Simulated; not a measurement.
# CsTa3O10Ca2, a composed functional: a self-consistent calculation at fixed positions

Program: an electronic-structure code (development build), plane waves with its own PAW datasets. The cell is strained, with displaced atoms. It was generated, and needn't be a real material.

## Input

Lengths are in Å, energies in eV and positions fractional. Keys for the starting density, mixing and convergence are left out.

```yaml
crystal:
  lattice:
    - [3.89507521, 0.01405114, 0.02531271]
    - [0.01405114, 3.91598388, -0.01961029]
    - [0.09987714, -0.07737693, 15.43678016]
  atoms:
    - { symbol: Cs, position: [0.50042431, 0.48288189, 0.49943825] }
    - { symbol: Ta, position: [0.00536885, 0.99397207, 0.99662176] }
    - { symbol: Ta, position: [0.00928086, 0.99466725, 0.27059653] }
    - { symbol: Ta, position: [0.00614657, 0.99644716, 0.72925854] }
    - { symbol: O, position: [0.0135671, 0.47125807, 0.25997482] }
    - { symbol: O, position: [0.48643409, 0.97858151, 0.24958286] }
    - { symbol: O, position: [0.99814138, 0.49871803, 0.74318942] }
    - { symbol: O, position: [0.49303637, 0.98717667, 0.74913889] }
    - { symbol: O, position: [0.01282439, 0.01165137, 0.12380467] }
    - { symbol: O, position: [0.99900865, 0.98936901, 0.86943479] }
    - { symbol: O, position: [0.98945182, 0.9896648, 0.3971676] }
    - { symbol: O, position: [0.00060844, 0.97724087, 0.6128289] }
    - { symbol: Ca, position: [0.4958785, 0.47408711, 0.14846881] }
    - { symbol: Ca, position: [0.48762706, 0.49542104, 0.85208606] }
    - { symbol: O, position: [0.00853616, 0.51922848, 0.00243939] }
    - { symbol: O, position: [0.51665656, 0.01638388, 0.0006832] }
kpoints:
  mp_grid: { grid: [5, 5, 2], shift: [0.5, 0.0, 0.5] }
magnetization:
  spin_polarized: false
scf:
  occupations: { method: fermi_dirac }
  lower_state_search: "off"
hamiltonian:
  pseudopotentials: { kind: paw }
  xc: { exchange: { rpw86: 0.58, slater: 0.42 }, correlation: vwn5 }
basis:
  ecutwfc: 420
```

## Result

- Free energy: -44796.6893 eV per cell, -2799.7931 eV per atom (its zero depends on the PAW datasets)
- Energy extrapolated to zero smearing: -44796.6890 eV per cell
- Valence electrons: 128
- k-points at the start of the run: 25
- Spin: not polarised

Electrons near each atom are the smooth valence density's integral over a sphere (radii in Å: Cs 1.40, Ta 1.40, O 0.95, Ca 1.40). The spheres may overlap, only waves up to 11 Å⁻¹ are summed, and the values aren't ionic charges.

| Atom | Electrons |
|---|---|
| Cs 1 | 6.68 |
| Ta 2 | 12.21 |
| Ta 3 | 11.95 |
| Ta 4 | 12.23 |
| O 5 | 5.84 |
| O 6 | 5.85 |
| O 7 | 5.84 |
| O 8 | 5.85 |
| O 9 | 5.76 |
| O 10 | 5.78 |
| O 11 | 5.59 |
| O 12 | 5.71 |
| Ca 13 | 8.39 |
| Ca 14 | 8.40 |
| O 15 | 5.85 |
| O 16 | 5.85 |

Long-wave Fourier components of the smooth valence density, as its integral over the cell times exp(-iG·r), in electrons:

| h k l | d, Å | Re | Im |
|---|---|---|---|
| 0 0 1 | 15.435 | 22.4 | 0.59 |
| 0 0 2 | 7.718 | -17.6 | 0.26 |
| 0 0 3 | 5.145 | 6.25 | -0.82 |
| 0 1 0 | 3.916 | 27.5 | 0.26 |
| 1 0 0 | 3.895 | 27.3 | -2.63 |
| 0 0 4 | 3.859 | 26.4 | 0.52 |
| 0 1 -1 | 3.805 | 4.26 | -1.25 |
| 1 0 1 | 3.788 | 0.39 | -0.24 |
| 0 1 1 | 3.786 | 0.15 | -0.24 |
| 1 0 -1 | 3.765 | 1.74 | -1.43 |
| 0 1 -2 | 3.506 | -4.48 | 0.04 |
| 1 0 2 | 3.495 | -5.70 | 2.30 |
| 0 1 2 | 3.478 | -6.47 | -0.14 |
| 1 0 -2 | 3.459 | -4.89 | 1.71 |

This state isn't known to be the ground state.
